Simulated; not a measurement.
# Ti2C4, PBEsol: a self-consistent calculation at fixed positions

Program: an electronic-structure code (development build), plane waves with its own PAW datasets. The cell is a known structure type with other elements put in, then strained and with its atoms displaced. It was generated, and needn't be a real material.

## Input

Lengths are in Å, energies in eV and positions fractional. Keys for the starting density, mixing and convergence are left out.

```yaml
crystal:
  lattice:
    - [-3.608398, 2.138897, -0.012759]
    - [-0.018492, 2.084204, 3.566115]
    - [3.540463, 2.021673, 0.017149]
  atoms:
    - { symbol: Ti, position: [0.987398, 0.965588, 0.011375] }
    - { symbol: Ti, position: [0.76363, 0.476583, 0.295149] }
    - { symbol: C, position: [0.659383, 0.993146, 0.3142] }
    - { symbol: C, position: [0.32572, 0.027351, 0.661634] }
    - { symbol: C, position: [0.07905, 0.512483, 0.918912] }
    - { symbol: C, position: [0.433598, 0.523624, 0.580906] }
kpoints:
  mp_grid: { grid: [6, 5, 6], shift: [0.5, 0.0, 0.0] }
magnetization:
  spin_polarized: false
scf:
  occupations: { method: fermi_dirac }
  lower_state_search: "off"
hamiltonian:
  pseudopotentials: { kind: paw }
  xc: pbesol
basis:
  ecutwfc: 420
```

## Result

- Free energy: -5928.3666 eV per cell, -988.0611 eV per atom (its zero depends on the PAW datasets)
- Energy extrapolated to zero smearing: -5928.3370 eV per cell
- Valence electrons: 40
- k-points at the start of the run: 90
- Spin: not polarised

Electrons near each atom are the smooth valence density's integral over a sphere (radii in Å: Ti 1.40, C 1.06). The spheres may overlap, only waves up to 11 Å⁻¹ are summed, and the values aren't ionic charges.

| Atom | Electrons |
|---|---|
| Ti 1 | 11.88 |
| Ti 2 | 11.83 |
| C 3 | 3.58 |
| C 4 | 3.55 |
| C 5 | 3.58 |
| C 6 | 3.59 |

Long-wave Fourier components of the smooth valence density, as its integral over the cell times exp(-iG·r), in electrons:

| h k l | d, Å | Re | Im |
|---|---|---|---|
| 1 0 -1 | 3.573 | 0.23 | -0.43 |
| 0 1 0 | 3.564 | -0.11 | 0.85 |
| 1 0 0 | 3.249 | 5.97 | 6.12 |
| 1 1 0 | 3.243 | 5.40 | -3.44 |
| 0 1 1 | 3.182 | 6.65 | 6.28 |
| 0 0 1 | 3.166 | 3.26 | -5.78 |
| 1 -1 -1 | 2.534 | 8.25 | -0.36 |
| 1 1 -1 | 2.512 | 7.94 | 4.93 |
| 1 1 1 | 2.079 | 0.00 | 2.79 |
| 2 0 -1 | 2.015 | 7.39 | -5.97 |
| 2 1 -1 | 2.008 | 5.87 | 8.89 |
| 1 -1 0 | 1.993 | 2.59 | -4.26 |
| 1 2 0 | 1.989 | 1.33 | 6.24 |
| 0 2 1 | 1.979 | 4.13 | -1.77 |

This state isn't known to be the ground state.
